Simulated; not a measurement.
# Br4Be2, PBE: a self-consistent calculation at fixed positions

Program: an electronic-structure code (development build), plane waves with its own PAW datasets. The cell is strained, with displaced atoms. It was generated, and needn't be a real material.

## Input

Lengths are in Å, energies in eV and positions fractional. Keys for the starting density, mixing and convergence are left out.

```yaml
crystal:
  lattice:
    - [-0.055498, -0.087425, 5.600455]
    - [5.714472, -0.076673, -0.055759]
    - [2.813358, 5.277134, -2.910161]
  atoms:
    - { symbol: Br, position: [0.121419, 0.11167, 0.231389] }
    - { symbol: Br, position: [0.87086, 0.913783, 0.756548] }
    - { symbol: Br, position: [0.382059, 0.343929, 0.772348] }
    - { symbol: Br, position: [0.616887, 0.680567, 0.23173] }
    - { symbol: Be, position: [0.264832, 0.01016, 0.029918] }
    - { symbol: Be, position: [0.739812, 0.999397, 0.003456] }
kpoints:
  mp_grid: { grid: [4, 4, 4], shift: [0.5, 0.0, 0.5] }
magnetization:
  spin_polarized: false
scf:
  occupations: { method: fermi_dirac }
  lower_state_search: "off"
hamiltonian:
  pseudopotentials: { kind: paw }
  xc: pbe
basis:
  ecutwfc: 420
```

## Result

- Free energy: -11324.2315 eV per cell, -1887.3719 eV per atom (its zero depends on the PAW datasets)
- Energy extrapolated to zero smearing: -11324.2315 eV per cell
- Valence electrons: 32
- k-points at the start of the run: 32
- Spin: not polarised

Electrons near each atom are the smooth valence density's integral over a sphere (radii in Å: Br 1.40, Be 1.31). The spheres may overlap, only waves up to 11 Å⁻¹ are summed, and the values aren't ionic charges.

| Atom | Electrons |
|---|---|
| Br 1 | 6.17 |
| Br 2 | 6.10 |
| Br 3 | 6.12 |
| Br 4 | 6.16 |
| Be 5 | 2.05 |
| Be 6 | 2.01 |

Long-wave Fourier components of the smooth valence density, as its integral over the cell times exp(-iG·r), in electrons:

| h k l | d, Å | Re | Im |
|---|---|---|---|
| 0 0 1 | 5.268 | 4.64 | -0.14 |
| 0 1 0 | 5.080 | 5.64 | -0.35 |
| 1 0 -1 | 5.009 | 0.04 | -0.24 |
| 0 1 1 | 4.965 | 5.09 | -0.80 |
| 1 0 0 | 4.880 | -0.50 | 0.16 |
| 1 -1 -1 | 4.039 | 0.51 | -0.03 |
| 1 1 0 | 3.958 | -0.71 | 0.08 |
| 1 1 -1 | 3.229 | 12.4 | -0.97 |
| 1 -1 -2 | 3.211 | -12.3 | -0.81 |
| 1 -1 0 | 3.200 | 12.2 | 1.13 |
| 1 1 1 | 3.103 | -12.1 | 0.66 |
| 0 1 -1 | 3.029 | -0.85 | 0.01 |
| 1 0 -2 | 3.018 | -0.14 | 0.27 |
| 0 1 2 | 2.956 | -0.43 | -0.62 |

This state isn't known to be the ground state.
